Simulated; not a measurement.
# Se2Rb4S, r2SCAN: a self-consistent calculation at fixed positions

Program: an electronic-structure code (development build), plane waves with its own PAW datasets. The cell is a crystal's, with a point defect. It was generated, and needn't be a real material.

## Input

Lengths are in Å, energies in eV and positions fractional. Keys for the starting density, mixing and convergence are left out.

```yaml
crystal:
  lattice:
    - [-4.110407, 8.199156, 4.09862]
    - [4.104874, -0.005494, 4.104075]
    - [4.113613, 4.108298, -0.014233]
  atoms:
    - { symbol: Se, position: [0.039055, 0.006493, 0.93484] }
    - { symbol: Se, position: [0.502329, 0.508514, 0.025465] }
    - { symbol: Rb, position: [0.097968, 0.332349, 0.289502] }
    - { symbol: Rb, position: [0.65224, 0.884272, 0.210171] }
    - { symbol: Rb, position: [0.358628, 0.155486, 0.770775] }
    - { symbol: Rb, position: [0.835641, 0.611831, 0.756028] }
    - { symbol: S, position: [0.232188, 0.730824, 0.539958] }
kpoints:
  mp_grid: { grid: [2, 4, 4], shift: [0.5, 0.5, 0.5] }
magnetization:
  spin_polarized: false
scf:
  occupations: { method: fermi_dirac }
  lower_state_search: "off"
hamiltonian:
  pseudopotentials: { kind: paw }
  xc: r2scan
basis:
  ecutwfc: 500
```

## Result

- Free energy: -24979.2860 eV per cell, -3568.4694 eV per atom (its zero depends on the PAW datasets)
- Energy extrapolated to zero smearing: -24979.1346 eV per cell
- Valence electrons: 74
- k-points at the start of the run: 16
- Spin: not polarised

Electrons near each atom are the smooth valence density's integral over a sphere (radii in Å: Se 1.40, Rb 1.40, S 1.32). The spheres may overlap, only waves up to 11 Å⁻¹ are summed, and the values aren't ionic charges.

| Atom | Electrons |
|---|---|
| Se 1 | 14.89 |
| Se 2 | 14.91 |
| Rb 3 | 7.48 |
| Rb 4 | 7.46 |
| Rb 5 | 7.48 |
| Rb 6 | 7.47 |
| S 7 | 4.98 |

Long-wave Fourier components of the smooth valence density, as its integral over the cell times exp(-iG·r), in electrons:

| h k l | d, Å | Re | Im |
|---|---|---|---|
| 1 0 0 | 9.479 | 1.09 | -6.77 |
| 1 0 1 | 4.961 | -1.06 | 8.87 |
| 0 1 0 | 4.957 | -0.25 | 2.34 |
| 0 1 1 | 4.953 | 0.88 | 2.33 |
| 0 0 1 | 4.757 | 23.0 | 4.74 |
| 1 -1 0 | 4.744 | 27.0 | -1.97 |
| 2 0 0 | 4.740 | 17.4 | -8.06 |
| 1 1 1 | 4.736 | 21.7 | -1.06 |
| 1 -1 -1 | 4.111 | 5.64 | -6.27 |
| 1 1 0 | 4.110 | 7.46 | -6.05 |
| 2 0 1 | 4.105 | 7.37 | -6.50 |
| 1 0 -1 | 3.780 | -6.69 | -2.48 |
| 2 -1 0 | 3.768 | -2.77 | -0.35 |
| 2 1 1 | 3.761 | -0.32 | 9.88 |

This state isn't known to be the ground state.
